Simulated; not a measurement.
# Ni3VSe4, LDA +U with spin-orbit coupling: a self-consistent calculation at fixed positions

Program: an electronic-structure code (development build), plane waves with its own PAW datasets. The cell is a known structure type with other elements put in, then strained and with its atoms displaced. It was generated, and needn't be a real material.

## Input

Lengths are in Å, energies in eV and positions fractional. Keys for the starting density, mixing and convergence are left out.

```yaml
crystal:
  lattice:
    - [5.646611, -0.005277, -0.002089]
    - [-0.005277, 5.652342, 0.007713]
    - [-0.002089, 0.007713, 5.644691]
  atoms:
    - { symbol: Ni, position: [0.013609, 0.46944, 0.508434], spin: 2, spin_axis: [-0.00037, 0.00137, 1.0] }
    - { symbol: Ni, position: [0.487649, 0.010923, 0.510926], spin: 2, spin_axis: [-0.00037, 0.00137, 1.0] }
    - { symbol: Ni, position: [0.456596, 0.498601, 0.987716], spin: 2, spin_axis: [-0.00037, 0.00137, 1.0] }
    - { symbol: V, position: [0.492191, 0.454165, 0.530121], spin: 2, spin_axis: [-0.00037, 0.00137, 1.0] }
    - { symbol: Se, position: [0.245669, 0.257817, 0.271622] }
    - { symbol: Se, position: [0.250978, 0.736445, 0.748975] }
    - { symbol: Se, position: [0.738233, 0.750001, 0.240805] }
    - { symbol: Se, position: [0.734003, 0.259431, 0.736887] }
kpoints:
  mp_grid: { grid: [3, 3, 3], shift: [0.0, 0.0, 0.0] }
magnetization:
  noncollinear: true
  spin_orbit: true
scf:
  occupations: { method: gaussian, width: 0.2775 }
hamiltonian:
  pseudopotentials: { kind: paw_fr }
  xc: lda
  hubbard:
    projectors: all-electron-ortho-atomic
    sites:
      - { species: Ni, l: d, u_eff: 5.84 }
      - { species: V, l: d, u_eff: 5.34 }
total_charge: 1
basis:
  ecutwfc: 420
```

## Result

- Free energy: -41711.6144 eV per cell, -5213.9518 eV per atom (its zero depends on the PAW datasets)
- Energy extrapolated to zero smearing: -41711.5362 eV per cell
- Valence electrons: 130
- k-points at the start of the run: 27
- Spin: spinor wavefunctions
- Total spin moment of the cell: about (-1.3, -1.0, 1.5) μB

Electrons near each atom are the smooth valence density's integral over a sphere (radii in Å: Ni 1.38, V 1.40, Se 1.40). The spheres may overlap, only waves up to 11 Å⁻¹ are summed, and the values aren't ionic charges. The spin moments are the program's own, under a smooth weight round each atom that overlaps its neighbours', so an atom can show some of a neighbour's spin and they needn't add up to the total.

| Atom | Electrons | Spin moment (x, y, z), μB |
|---|---|---|
| Ni 1 | 17.61 | -0.67, 0.05, 0.01 |
| Ni 2 | 17.56 | -0.34, -0.34, 0.37 |
| Ni 3 | 17.59 | -0.04, -0.20, 0.56 |
| V 4 | 12.60 | -0.28, -0.79, 0.96 |
| Se 5 | 15.18 | 0.01, 0.06, -0.08 |
| Se 6 | 15.06 | 0.01, 0.07, -0.07 |
| Se 7 | 14.73 | 0.01, 0.08, -0.11 |
| Se 8 | 15.27 | 0.01, 0.06, -0.07 |

Eigenvalues of the Hubbard occupation matrices (spin and orbital together):

- Ni 1 3d: 0.09 0.92 0.94 0.95 0.96 0.97 0.97 0.98 0.98 0.98
- Ni 2 3d: 0.08 0.93 0.94 0.95 0.96 0.96 0.97 0.97 0.98 0.99
- Ni 3 3d: 0.08 0.93 0.94 0.95 0.96 0.96 0.97 0.98 0.98 0.99
- V 4 3d: 0.13 0.15 0.19 0.25 0.26 0.32 0.34 0.64 0.67 0.81

Long-wave Fourier components of the smooth valence density, as its integral over the cell times exp(-iG·r), in electrons:

| h k l | d, Å | Re | Im |
|---|---|---|---|
| 0 1 0 | 5.652 | -29.5 | -7.54 |
| 1 0 0 | 5.647 | -29.1 | -7.75 |
| 0 0 1 | 5.645 | -29.7 | 5.44 |
| 0 1 1 | 4.000 | -5.14 | 6.04 |
| 1 -1 0 | 3.998 | -5.32 | 4.58 |
| 1 0 -1 | 3.994 | -5.65 | 4.37 |
| 1 1 0 | 3.991 | -6.44 | 6.63 |
| 1 0 1 | 3.991 | -4.27 | -3.62 |
| 0 1 -1 | 3.989 | -6.82 | 13.9 |
| 1 -1 -1 | 3.267 | 30.3 | 48.2 |
| 1 1 1 | 3.261 | 30.6 | 48.7 |
| 1 -1 1 | 3.259 | 35.3 | -40.1 |
| 1 1 -1 | 3.257 | 36.0 | -43.8 |
| 0 2 0 | 2.826 | 3.68 | 8.16 |

This state isn't known to be the ground state.
